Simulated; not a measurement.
# CH4, PBE: a self-consistent calculation at fixed positions

Program: an electronic-structure code (development build), plane waves with its own PAW datasets. The system is an isolated atom, molecule or cluster in a periodic box.

## Input

Lengths are in Å, energies in eV and positions fractional. Keys for the starting density, mixing and convergence are left out.

```yaml
crystal:
  lattice:
    - [13.192597, 0.0, 0.0]
    - [0.0, 13.064328, 0.0]
    - [0.0, 0.0, 13.204159]
  atoms:
    - { symbol: C, position: [0.482351612, 0.508634068, 0.499035669] }
    - { symbol: H, position: [0.440399937, 0.555276122, 0.559985707] }
    - { symbol: H, position: [0.495767039, 0.551906553, 0.440014293] }
    - { symbol: H, position: [0.446905422, 0.444723878, 0.484223078] }
    - { symbol: H, position: [0.559600063, 0.495700204, 0.539356209] }
kpoints:
  mp_grid: { grid: [1, 1, 1], shift: [0.0, 0.0, 0.0] }
magnetization:
  spin_polarized: false
scf:
  occupations: { method: fermi_dirac }
  lower_state_search: "off"
hamiltonian:
  pseudopotentials: { kind: paw }
  xc: pbe
basis:
  ecutwfc: 420
```

## Result

- Free energy: -315.0134 eV per cell, -63.0027 eV per atom (its zero depends on the PAW datasets)
- Energy extrapolated to zero smearing: -315.0134 eV per cell
- Valence electrons: 8
- k-points at the start of the run: 1
- Spin: not polarised

Electrons near each atom are the smooth valence density's integral over a sphere (radii in Å: C 1.06, H 0.66). The spheres may overlap, only waves up to 11 Å⁻¹ are summed, and the values aren't ionic charges.

| Atom | Electrons |
|---|---|
| C 1 | 4.72 |
| H 2 | 0.80 |
| H 3 | 1.03 |
| H 4 | 1.03 |
| H 5 | 0.79 |

Long-wave Fourier components of the smooth valence density, as its integral over the cell times exp(-iG·r), in electrons:

| h k l | d, Å | Re | Im |
|---|---|---|---|
| 0 0 1 | 13.204 | -7.63 | 0.12 |
| 1 0 0 | 13.193 | -7.59 | -0.78 |
| 0 1 0 | 13.064 | -7.63 | 0.49 |
| 1 0 1 | 9.333 | 7.25 | 0.65 |
| 1 0 -1 | 9.333 | 7.25 | 0.83 |
| 0 1 1 | 9.287 | 7.26 | -0.56 |
| 0 1 -1 | 9.287 | 7.32 | -0.33 |
| 1 1 0 | 9.283 | 7.30 | 0.24 |
| 1 -1 0 | 9.283 | 7.18 | 1.20 |
| 1 1 1 | 7.594 | -6.95 | -0.12 |
| 1 1 -1 | 7.594 | -7.00 | -0.39 |
| 1 -1 1 | 7.594 | -6.88 | -1.08 |
| 1 -1 -1 | 7.594 | -6.85 | -1.16 |
| 0 0 2 | 6.602 | 6.65 | -0.21 |

This state isn't known to be the ground state.
